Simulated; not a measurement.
# Ru2Si2TmF6CuSn, PBE: a self-consistent calculation at fixed positions

Program: an electronic-structure code (development build), plane waves with its own PAW datasets. The cell is a stack of two films. It was generated, and needn't be a real material.

## Input

Lengths are in Å, energies in eV and positions fractional. Keys for the starting density, mixing and convergence are left out.

```yaml
crystal:
  lattice:
    - [5.532677, -0.027125, 0.051715]
    - [1.942489, -4.147378, 0.112488]
    - [0.079703, -0.194678, 8.442566]
  atoms:
    - { symbol: Ru, position: [0.149943, 0.057326, 0.257568] }
    - { symbol: Ru, position: [0.020734, 0.653763, 0.044137] }
    - { symbol: Si, position: [0.80822, 0.231599, 0.102808] }
    - { symbol: Si, position: [0.369021, 0.439577, 0.218433] }
    - { symbol: Tm, position: [0.740634, 0.767253, 0.353562] }
    - { symbol: F, position: [0.282097, 0.298195, 0.832605] }
    - { symbol: F, position: [0.376616, 0.686744, 0.616789] }
    - { symbol: F, position: [0.448993, 0.150697, 0.51265] }
    - { symbol: F, position: [0.754003, 0.257766, 0.927729] }
    - { symbol: F, position: [0.907873, 0.298911, 0.606045] }
    - { symbol: F, position: [0.855934, 0.855952, 0.713721] }
    - { symbol: Cu, position: [0.504831, 0.788698, 0.883599] }
    - { symbol: Sn, position: [0.148674, 0.474532, 0.59349] }
kpoints:
  mp_grid: { grid: [4, 4, 2], shift: [0.5, 0.0, 0.0] }
magnetization:
  spin_polarized: false
scf:
  occupations: { method: gaussian, width: 0.1727 }
  lower_state_search: "off"
hamiltonian:
  pseudopotentials: { kind: paw }
  xc: pbe
basis:
  ecutwfc: 420
```

## Result

- Free energy: -43436.2731 eV per cell, -3341.2518 eV per atom (its zero depends on the PAW datasets)
- Energy extrapolated to zero smearing: -43436.1354 eV per cell
- Valence electrons: 138
- k-points at the start of the run: 16
- Spin: not polarised

Electrons near each atom are the smooth valence density's integral over a sphere (radii in Å: Ru 1.40, Si 1.40, Tm 1.40, F 0.96, Cu 1.40, Sn 1.40). The spheres may overlap, only waves up to 11 Å⁻¹ are summed, and the values aren't ionic charges.

| Atom | Electrons |
|---|---|
| Ru 1 | 15.26 |
| Ru 2 | 15.09 |
| Si 3 | 5.72 |
| Si 4 | 3.59 |
| Tm 5 | 20.90 |
| F 6 | 6.68 |
| F 7 | 6.74 |
| F 8 | 6.82 |
| F 9 | 6.86 |
| F 10 | 6.77 |
| F 11 | 6.67 |
| Cu 12 | 17.99 |
| Sn 13 | 13.20 |

Long-wave Fourier components of the smooth valence density, as its integral over the cell times exp(-iG·r), in electrons:

| h k l | d, Å | Re | Im |
|---|---|---|---|
| 0 0 1 | 8.435 | -2.34 | 2.48 |
| 1 0 0 | 4.999 | 6.01 | 1.41 |
| 1 0 -1 | 4.305 | -8.15 | 14.0 |
| 1 0 1 | 4.296 | 5.63 | -14.0 |
| 0 0 2 | 4.217 | 0.57 | 10.5 |
| 1 1 0 | 4.186 | -27.9 | -3.42 |
| 0 1 0 | 4.135 | -0.09 | 23.1 |
| 1 1 1 | 3.817 | 9.04 | 0.58 |
| 0 1 1 | 3.781 | 4.97 | -6.19 |
| 1 1 -1 | 3.685 | 14.4 | -9.98 |
| 0 1 -1 | 3.647 | -4.33 | 17.6 |
| 1 0 -2 | 3.228 | 17.5 | 29.6 |
| 1 0 2 | 3.219 | -23.6 | -25.6 |
| 1 1 2 | 3.039 | 16.2 | -6.03 |

This state isn't known to be the ground state.
